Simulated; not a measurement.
# Cu4S6Sn2, a composed functional: a self-consistent calculation at fixed positions

Program: an electronic-structure code (development build), plane waves with its own PAW datasets. The cell is a slab in vacuum. It was generated, and needn't be a real material.

## Input

Lengths are in Å, energies in eV and positions fractional. Keys for the starting density, mixing and convergence are left out.

```yaml
crystal:
  lattice:
    - [6.617538, 0.0, 0.0]
    - [2.074915, 6.233803, 0.0]
    - [0.0, 0.0, 13.621152]
  atoms:
    - { symbol: Cu, position: [0.508718, 0.469532, 0.20715] }
    - { symbol: Cu, position: [0.045816, 0.950378, 0.22504] }
    - { symbol: Cu, position: [0.027034, 0.493887, 0.076005] }
    - { symbol: Cu, position: [0.515751, 0.974792, 0.358576] }
    - { symbol: S, position: [0.90577, 0.855129, 0.056574] }
    - { symbol: S, position: [0.458843, 0.340956, 0.369245] }
    - { symbol: S, position: [0.366357, 0.846033, 0.21932] }
    - { symbol: S, position: [0.877406, 0.346291, 0.215598] }
    - { symbol: S, position: [0.858154, 0.886987, 0.347591] }
    - { symbol: S, position: [0.383093, 0.357105, 0.107916] }
    - { symbol: Sn, position: [0.003995, 0.496478, 0.35361] }
    - { symbol: Sn, position: [0.51086, 0.006173, 0.092284] }
kpoints:
  mp_grid: { grid: [3, 3, 1], shift: [0.5, 0.5, 0.0] }
magnetization:
  spin_polarized: false
scf:
  occupations: { method: fermi_dirac, width: 0.0183 }
  lower_state_search: "off"
hamiltonian:
  pseudopotentials: { kind: paw }
  xc:
    exchange: { pbe: { weight: 1.0, kappa: 0.947, mu: 0.148 } }
    correlation: lyp
basis:
  ecutwfc: 420
```

## Result

- Free energy: -43635.8597 eV per cell, -3636.3216 eV per atom (its zero depends on the PAW datasets)
- Energy extrapolated to zero smearing: -43635.8565 eV per cell
- Valence electrons: 140
- k-points at the start of the run: 5
- Spin: not polarised

Electrons near each atom are the smooth valence density's integral over a sphere (radii in Å: Cu 1.40, S 1.32, Sn 1.40). The spheres may overlap, only waves up to 11 Å⁻¹ are summed, and the values aren't ionic charges.

| Atom | Electrons |
|---|---|
| Cu 1 | 19.21 |
| Cu 2 | 18.90 |
| Cu 3 | 18.44 |
| Cu 4 | 18.54 |
| S 5 | 5.21 |
| S 6 | 5.15 |
| S 7 | 5.64 |
| S 8 | 5.37 |
| S 9 | 5.44 |
| S 10 | 6.02 |
| Sn 11 | 12.17 |
| Sn 12 | 12.42 |

Long-wave Fourier components of the smooth valence density, as its integral over the cell times exp(-iG·r), in electrons:

| h k l | d, Å | Re | Im |
|---|---|---|---|
| 0 0 1 | 13.621 | 20.8 | -104 |
| 0 0 2 | 6.811 | -30.5 | -13.7 |
| 1 0 0 | 6.279 | -1.80 | -2.91 |
| 0 1 0 | 6.234 | 0.26 | 2.51 |
| 1 0 1 | 5.702 | 7.07 | -0.12 |
| 1 0 -1 | 5.702 | 13.0 | -9.11 |
| 0 1 1 | 5.668 | -9.51 | -3.60 |
| 0 1 -1 | 5.668 | -13.5 | 1.57 |
| 1 1 0 | 5.348 | -19.3 | 14.8 |
| 1 1 1 | 4.978 | 6.09 | 4.82 |
| 1 1 -1 | 4.978 | -6.24 | 4.49 |
| 1 0 2 | 4.616 | -1.04 | -4.55 |
| 1 0 -2 | 4.616 | 13.4 | 9.69 |
| 0 1 2 | 4.598 | -10.1 | 13.0 |

This state isn't known to be the ground state.
